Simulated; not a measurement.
# NiP, PBE: a self-consistent calculation at fixed positions

Program: an electronic-structure code (development build), plane waves with its own PAW datasets. The cell is a known structure type with other elements put in, at an estimated volume. It was generated, and needn't be a real material.

## Input

Lengths are in Å, energies in eV and positions fractional. Keys for the starting density, mixing and convergence are left out.

```yaml
crystal:
  lattice:
    - [0.0, 2.57987486, 2.57987486]
    - [2.57987486, 0.0, 2.57987486]
    - [2.57987486, 2.57987486, 0.0]
  atoms:
    - { symbol: Ni, position: [0.0, 0.0, 0.0] }
    - { symbol: P, position: [0.25, 0.25, 0.25] }
kpoints:
  mp_grid: { grid: [6, 6, 6], shift: [0.0, 0.0, 0.0] }
magnetization:
  spin_polarized: false
scf:
  occupations: { method: fermi_dirac, width: 0.0711 }
hamiltonian:
  pseudopotentials: { kind: paw }
  xc: pbe
basis:
  ecutwfc: 420
```

## Result

- Free energy: -6595.6559 eV per cell, -3297.8280 eV per atom (its zero depends on the PAW datasets)
- Energy extrapolated to zero smearing: -6595.6459 eV per cell
- Valence electrons: 23
- k-points at the start of the run: 16
- Spin: not polarised

Electrons near each atom are the smooth valence density's integral over a sphere (radii in Å: Ni 1.38, P 1.39). The spheres may overlap, only waves up to 11 Å⁻¹ are summed, and the values aren't ionic charges.

| Atom | Electrons |
|---|---|
| Ni 1 | 17.89 |
| P 2 | 4.74 |

Long-wave Fourier components of the smooth valence density, as its integral over the cell times exp(-iG·r), in electrons:

| h k l | d, Å | Re | Im |
|---|---|---|---|
| 0 1 0 | 2.979 | 13.5 | -1.69 |
| 1 0 0 | 2.979 | 13.5 | -1.69 |
| 1 1 1 | 2.979 | 13.5 | 1.69 |
| 0 0 1 | 2.979 | 13.5 | -1.69 |
| 0 1 1 | 2.580 | 11.4 | 0.00 |
| 1 0 1 | 2.580 | 11.4 | 0.00 |
| 1 1 0 | 2.580 | 11.4 | 0.00 |
| 1 -1 0 | 1.824 | 9.73 | 0.00 |
| 0 1 -1 | 1.824 | 9.73 | 0.00 |
| 1 0 -1 | 1.824 | 9.73 | 0.00 |
| 1 2 1 | 1.824 | 9.73 | 0.00 |
| 2 1 1 | 1.824 | 9.73 | 0.00 |
| 1 1 2 | 1.824 | 9.73 | 0.00 |
| 0 1 2 | 1.556 | 8.12 | -0.18 |

This state isn't known to be the ground state.
